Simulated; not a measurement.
# Zr4Tl2Se2, PBE: a self-consistent calculation at fixed positions

Program: an electronic-structure code (development build), plane waves with its own PAW datasets. The cell is a known structure type with other elements put in, at an estimated volume. It was generated, and needn't be a real material.

## Input

Lengths are in Å, energies in eV and positions fractional. Keys for the starting density, mixing and convergence are left out.

```yaml
crystal:
  lattice:
    - [1.904858, 3.299308, 0.0]
    - [-1.904858, 3.299308, 0.0]
    - [0.0, 0.0, 13.585295]
  atoms:
    - { symbol: Zr, position: [0.33333, 0.33334, 0.099] }
    - { symbol: Zr, position: [0.66666, 0.66667, 0.599] }
    - { symbol: Zr, position: [0.33333, 0.33334, 0.401] }
    - { symbol: Zr, position: [0.66667, 0.66667, 0.901] }
    - { symbol: Tl, position: [0.0, 0.0, 0.0] }
    - { symbol: Tl, position: [0.0, 0.0, 0.5] }
    - { symbol: Se, position: [0.66667, 0.66666, 0.25] }
    - { symbol: Se, position: [0.33334, 0.33333, 0.75] }
kpoints:
  mp_grid: { grid: [6, 6, 2], shift: [0.0, 0.0, 0.0] }
magnetization:
  spin_polarized: false
scf:
  occupations: { method: fermi_dirac, width: 0.0687 }
  lower_state_search: "off"
hamiltonian:
  pseudopotentials: { kind: paw }
  xc: pbe
basis:
  ecutwfc: 420
```

## Result

- Free energy: -50560.0749 eV per cell, -6320.0094 eV per atom (its zero depends on the PAW datasets)
- Energy extrapolated to zero smearing: -50560.0348 eV per cell
- Valence electrons: 106
- k-points at the start of the run: 14
- Spin: not polarised

Electrons near each atom are the smooth valence density's integral over a sphere (radii in Å: Zr 1.40, Tl 1.40, Se 1.40). The spheres may overlap, only waves up to 11 Å⁻¹ are summed, and the values aren't ionic charges.

| Atom | Electrons |
|---|---|
| Zr 1 | 10.23 |
| Zr 2 | 10.23 |
| Zr 3 | 10.23 |
| Zr 4 | 10.23 |
| Tl 5 | 12.23 |
| Tl 6 | 12.23 |
| Se 7 | 15.04 |
| Se 8 | 15.04 |

Long-wave Fourier components of the smooth valence density, as its integral over the cell times exp(-iG·r), in electrons:

| h k l | d, Å | Re | Im |
|---|---|---|---|
| 0 0 2 | 6.793 | 6.50 | 0.00 |
| 0 0 4 | 3.396 | 18.1 | 0.00 |
| 1 1 0 | 3.299 | -9.35 | 0.00 |
| 0 1 0 | 3.299 | -9.35 | 0.00 |
| 1 0 0 | 3.299 | -9.35 | 0.00 |
| 1 1 1 | 3.206 | -6.90 | 0.00 |
| 1 1 -1 | 3.206 | 6.90 | 0.00 |
| 0 1 1 | 3.206 | 6.90 | 0.00 |
| 0 1 -1 | 3.206 | -6.90 | 0.00 |
| 1 0 1 | 3.206 | 6.90 | 0.00 |
| 1 0 -1 | 3.206 | -6.90 | 0.00 |
| 0 1 2 | 2.968 | 20.5 | 0.00 |
| 0 1 -2 | 2.968 | 20.5 | 0.00 |
| 1 0 2 | 2.968 | 20.5 | 0.00 |

This state isn't known to be the ground state.
